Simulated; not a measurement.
# Si2Se2Zr2, a composed functional: a self-consistent calculation at fixed positions

Program: an electronic-structure code (development build), plane waves with its own PAW datasets. The cell is strained, with displaced atoms. It was generated, and needn't be a real material.

## Input

Lengths are in Å, energies in eV and positions fractional. Keys for the starting density, mixing and convergence are left out.

```yaml
crystal:
  lattice:
    - [3.590225, -0.021668, -0.018232]
    - [-0.021668, 3.600163, -0.01535]
    - [-0.042059, -0.035409, 8.253595]
  atoms:
    - { symbol: Si, position: [0.990682, 0.981887, 0.001792] }
    - { symbol: Si, position: [0.488981, 0.496154, 0.004259] }
    - { symbol: Se, position: [0.522656, 0.000569, 0.624922] }
    - { symbol: Se, position: [0.021059, 0.488822, 0.371465] }
    - { symbol: Zr, position: [0.515992, 0.007956, 0.252981] }
    - { symbol: Zr, position: [0.016215, 0.508048, 0.73939] }
kpoints:
  mp_grid: { grid: [5, 5, 2], shift: [0.0, 0.0, 0.0] }
magnetization:
  spin_polarized: false
scf:
  occupations: { method: gaussian, width: 0.0726 }
  lower_state_search: "off"
hamiltonian:
  pseudopotentials: { kind: paw }
  xc:
    exchange: { pbe: { weight: 1.0, kappa: 1.247, mu: 0.2371 } }
    correlation: pbesol
basis:
  ecutwfc: 420
```

## Result

- Free energy: -20686.9303 eV per cell, -3447.8217 eV per atom (its zero depends on the PAW datasets)
- Energy extrapolated to zero smearing: -20686.9261 eV per cell
- Valence electrons: 64
- k-points at the start of the run: 26
- Spin: not polarised

Electrons near each atom are the smooth valence density's integral over a sphere (radii in Å: Si 1.40, Se 1.40, Zr 1.40). The spheres may overlap, only waves up to 11 Å⁻¹ are summed, and the values aren't ionic charges.

| Atom | Electrons |
|---|---|
| Si 1 | 3.62 |
| Si 2 | 3.62 |
| Se 3 | 15.28 |
| Se 4 | 15.27 |
| Zr 5 | 10.22 |
| Zr 6 | 10.15 |

Long-wave Fourier components of the smooth valence density, as the integral over the cell of the density times exp(-iG·r), in electrons:

| h k l | d, Å | Re | Im |
|---|---|---|---|
| 0 0 1 | 8.253 | -15.2 | -0.40 |
| 0 0 2 | 4.127 | -12.3 | -0.94 |
| 0 1 0 | 3.600 | 0.04 | -0.73 |
| 1 0 0 | 3.590 | 0.00 | 0.09 |
| 0 1 -1 | 3.310 | 1.34 | -2.67 |
| 1 0 -1 | 3.304 | 0.79 | 3.17 |
| 0 1 1 | 3.289 | -1.13 | 4.14 |
| 1 0 1 | 3.280 | -1.08 | -3.40 |
| 0 0 3 | 2.751 | 17.8 | 0.50 |
| 0 1 -2 | 2.724 | -0.31 | 19.7 |
| 1 0 -2 | 2.722 | -3.15 | -19.4 |
| 0 1 2 | 2.701 | 1.13 | -19.4 |
| 1 0 2 | 2.695 | 2.31 | 19.4 |
| 1 -1 0 | 2.558 | -27.5 | 3.79 |

This state isn't known to be the ground state.
